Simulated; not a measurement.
# O3PbTi, a composed functional: a self-consistent calculation at fixed positions

Program: an electronic-structure code (development build), plane waves with its own PAW datasets. The cell is strained, with displaced atoms. It was generated, and needn't be a real material.

## Input

Lengths are in Å, energies in eV and positions fractional. Keys for the starting density, mixing and convergence are left out.

```yaml
crystal:
  lattice:
    - [3.91510209, 0.01582892, -0.00354039]
    - [0.01582892, 3.85373014, 0.02833854]
    - [-0.00374979, 0.03001465, 4.16250352]
  atoms:
    - { symbol: O, position: [0.51270682, 0.98413144, 0.60615673] }
    - { symbol: O, position: [0.98911901, 0.49378048, 0.61074852] }
    - { symbol: O, position: [0.49359053, 0.50570491, 0.13854069] }
    - { symbol: Pb, position: [0.01202152, 0.00288227, 0.99895482] }
    - { symbol: Ti, position: [0.45585228, 0.5018092, 0.52280756] }
kpoints:
  mp_grid: { grid: [5, 5, 4], shift: [0.5, 0.5, 0.5] }
magnetization:
  spin_polarized: false
scf:
  occupations: { method: fermi_dirac, width: 0.1365 }
  lower_state_search: "off"
hamiltonian:
  pseudopotentials: { kind: paw }
  xc: { exchange: r2scan, correlation: pbe }
basis:
  ecutwfc: 500
```

## Result

- Free energy: -16133.5920 eV per cell, -3226.7184 eV per atom (its zero depends on the PAW datasets)
- Energy extrapolated to zero smearing: -16133.5920 eV per cell
- Valence electrons: 44
- k-points at the start of the run: 50
- Spin: not polarised

Electrons near each atom are the smooth valence density's integral over a sphere (radii in Å: O 0.95, Pb 1.40, Ti 1.40). The spheres may overlap, only waves up to 11 Å⁻¹ are summed, and the values aren't ionic charges.

| Atom | Electrons |
|---|---|
| O 1 | 5.77 |
| O 2 | 5.77 |
| O 3 | 5.88 |
| Pb 4 | 11.80 |
| Ti 5 | 12.73 |

Long-wave Fourier components of the smooth valence density, as the integral over the cell of the density times exp(-iG·r), in electrons:

| h k l | d, Å | Re | Im |
|---|---|---|---|
| 0 0 1 | 4.162 | -3.89 | 3.88 |
| 1 0 0 | 3.915 | -4.05 | -2.48 |
| 0 1 0 | 3.853 | -4.36 | 0.44 |
| 1 0 -1 | 2.854 | 11.2 | -1.81 |
| 1 0 1 | 2.849 | 10.6 | 3.26 |
| 0 1 1 | 2.848 | 11.0 | 1.97 |
| 0 1 -1 | 2.807 | 10.9 | -2.57 |
| 1 1 0 | 2.757 | 8.97 | 0.61 |
| 1 -1 0 | 2.735 | 8.91 | 2.50 |
| 1 1 1 | 2.308 | 8.10 | -8.28 |
| 1 -1 -1 | 2.298 | 8.34 | 4.42 |
| 1 1 -1 | 2.289 | 7.82 | 4.97 |
| 1 -1 1 | 2.274 | 7.48 | -8.66 |
| 0 0 2 | 2.081 | 10.2 | -10.9 |

This state isn't known to be the ground state.
